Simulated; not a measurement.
# O4S, a composed functional: a self-consistent calculation at fixed positions

Program: an electronic-structure code (development build), plane waves with its own PAW datasets. The cell is a known structure type with other elements put in, at an estimated volume, with no exact symmetry. It was generated, and needn't be a real material.

## Input

Lengths are in Å, energies in eV and positions fractional. Keys for the starting density, mixing and convergence are left out.

```yaml
crystal:
  lattice:
    - [1.70570768, 2.84487494, -0.01907597]
    - [-1.67402395, 2.82658257, -0.03624404]
    - [0.02967963, -0.0552158, 5.87830509]
  atoms:
    - { symbol: O, position: [0.340329, 0.341685, 0.273618] }
    - { symbol: O, position: [0.66824, 0.7072, 0.707782] }
    - { symbol: S, position: [0.006742, 0.943459, 0.988102] }
    - { symbol: O, position: [0.355848, 0.327081, 0.648452] }
    - { symbol: O, position: [0.631297, 0.68699, 0.371453] }
kpoints:
  mp_grid: { grid: [6, 6, 3], shift: [0.0, 0.0, 0.0] }
magnetization:
  spin_polarized: false
scf:
  occupations: { method: gaussian, width: 0.0291 }
  lower_state_search: "off"
hamiltonian:
  pseudopotentials: { kind: paw }
  xc: { exchange: { rpw86: 0.61, pbe: 0.39 }, correlation: pbesol }
basis:
  ecutwfc: 420
```

## Result

- Free energy: -3182.9417 eV per cell, -636.5883 eV per atom (its zero depends on the PAW datasets)
- Energy extrapolated to zero smearing: -3182.9403 eV per cell
- Valence electrons: 30
- k-points at the start of the run: 56
- Spin: not polarised

Electrons near each atom are the smooth valence density's integral over a sphere (radii in Å: O 0.95, S 1.32). The spheres may overlap, only waves up to 11 Å⁻¹ are summed, and the values aren't ionic charges.

| Atom | Electrons |
|---|---|
| O 1 | 5.17 |
| O 2 | 5.20 |
| S 3 | 4.71 |
| O 4 | 5.22 |
| O 5 | 5.19 |

Long-wave Fourier components of the smooth valence density, as its integral over the cell times exp(-iG·r), in electrons:

| h k l | d, Å | Re | Im |
|---|---|---|---|
| 0 0 1 | 5.877 | -4.62 | 0.64 |
| 0 0 2 | 2.939 | -6.62 | -0.33 |
| 1 0 0 | 2.917 | -7.33 | -0.25 |
| 0 1 0 | 2.889 | -4.80 | 1.39 |
| 1 1 0 | 2.835 | -5.89 | 1.53 |
| 1 0 -1 | 2.614 | 7.67 | -0.91 |
| 1 0 1 | 2.612 | 3.90 | -0.29 |
| 0 1 -1 | 2.612 | 5.82 | -1.05 |
| 0 1 1 | 2.574 | 2.85 | 0.54 |
| 1 1 -1 | 2.573 | 3.97 | 2.06 |
| 1 1 1 | 2.535 | 5.16 | 0.08 |
| 0 1 -2 | 2.079 | 6.88 | 0.59 |
| 1 0 -2 | 2.071 | 6.73 | 0.52 |
| 1 0 2 | 2.069 | 1.96 | 0.83 |

This state isn't known to be the ground state.
